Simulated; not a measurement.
# Bi2Fe2O6, r2SCAN: a self-consistent calculation at fixed positions

Program: an electronic-structure code (development build), plane waves with its own PAW datasets. The cell matches entry 7233675 of the Crystallography Open Database, at 1.023 times its volume per atom.

## Input

Lengths are in Å, energies in eV and positions fractional. Keys for the starting density, mixing and convergence are left out.

```yaml
crystal:
  lattice:
    - [2.81236778, 1.62372829, 4.66135918]
    - [-2.81236778, 1.62372829, 4.66135918]
    - [0.0, -3.24744651, 4.66135918]
  atoms:
    - { symbol: Bi, position: [0.0, 0.0, 0.0] }
    - { symbol: Bi, position: [0.5, 0.5, 0.5] }
    - { symbol: Fe, position: [0.22109, 0.22109, 0.22109] }
    - { symbol: Fe, position: [0.72109, 0.72109, 0.72109] }
    - { symbol: O, position: [0.3983, 0.52383, 0.93489] }
    - { symbol: O, position: [0.93489, 0.3983, 0.52383] }
    - { symbol: O, position: [0.52383, 0.93489, 0.3983] }
    - { symbol: O, position: [0.43489, 0.02383, 0.8983] }
    - { symbol: O, position: [0.02383, 0.8983, 0.43489] }
    - { symbol: O, position: [0.8983, 0.43489, 0.02383] }
kpoints:
  mp_grid: { grid: [4, 4, 4], shift: [0.0, 0.0, 0.0] }
magnetization:
  spin_polarized: false
scf:
  occupations: { method: gaussian, width: 0.0135 }
  lower_state_search: "off"
hamiltonian:
  pseudopotentials: { kind: paw }
  xc: r2scan
basis:
  ecutwfc: 500
```

## Result

- Free energy: -37200.4926 eV per cell, -3720.0493 eV per atom (its zero depends on the PAW datasets)
- Energy extrapolated to zero smearing: -37200.4917 eV per cell
- Valence electrons: 98
- k-points at the start of the run: 13
- Spin: not polarised

Electrons near each atom are the smooth valence density's integral over a sphere (radii in Å: Bi 1.40, Fe 1.40, O 0.95). The spheres may overlap, only waves up to 11 Å⁻¹ are summed, and the values aren't ionic charges.

| Atom | Electrons |
|---|---|
| Bi 1 | 12.57 |
| Bi 2 | 12.57 |
| Fe 3 | 15.95 |
| Fe 4 | 15.95 |
| O 5 | 5.65 |
| O 6 | 5.65 |
| O 7 | 5.65 |
| O 8 | 5.65 |
| O 9 | 5.65 |
| O 10 | 5.65 |

Long-wave Fourier components of the smooth valence density, as its integral over the cell times exp(-iG·r), in electrons:

| h k l | d, Å | Re | Im |
|---|---|---|---|
| 1 1 0 | 3.997 | -10.2 | -15.8 |
| 0 1 1 | 3.997 | -10.2 | -15.8 |
| 1 0 1 | 3.997 | -10.2 | -15.8 |
| 1 2 1 | 2.840 | 26.8 | 8.46 |
| 1 1 2 | 2.840 | 26.8 | 8.46 |
| 2 1 1 | 2.840 | 26.8 | 8.46 |
| 0 1 -1 | 2.812 | 26.8 | 0.00 |
| 1 0 -1 | 2.812 | 26.8 | 0.00 |
| 1 -1 0 | 2.812 | 26.8 | 0.00 |
| 1 2 0 | 2.408 | -8.70 | 6.84 |
| 0 2 1 | 2.408 | 8.70 | -6.84 |
| 2 1 0 | 2.408 | 8.70 | -6.84 |
| 0 1 2 | 2.408 | -8.70 | 6.84 |
| 1 0 2 | 2.408 | 8.70 | -6.84 |

This state isn't known to be the ground state.
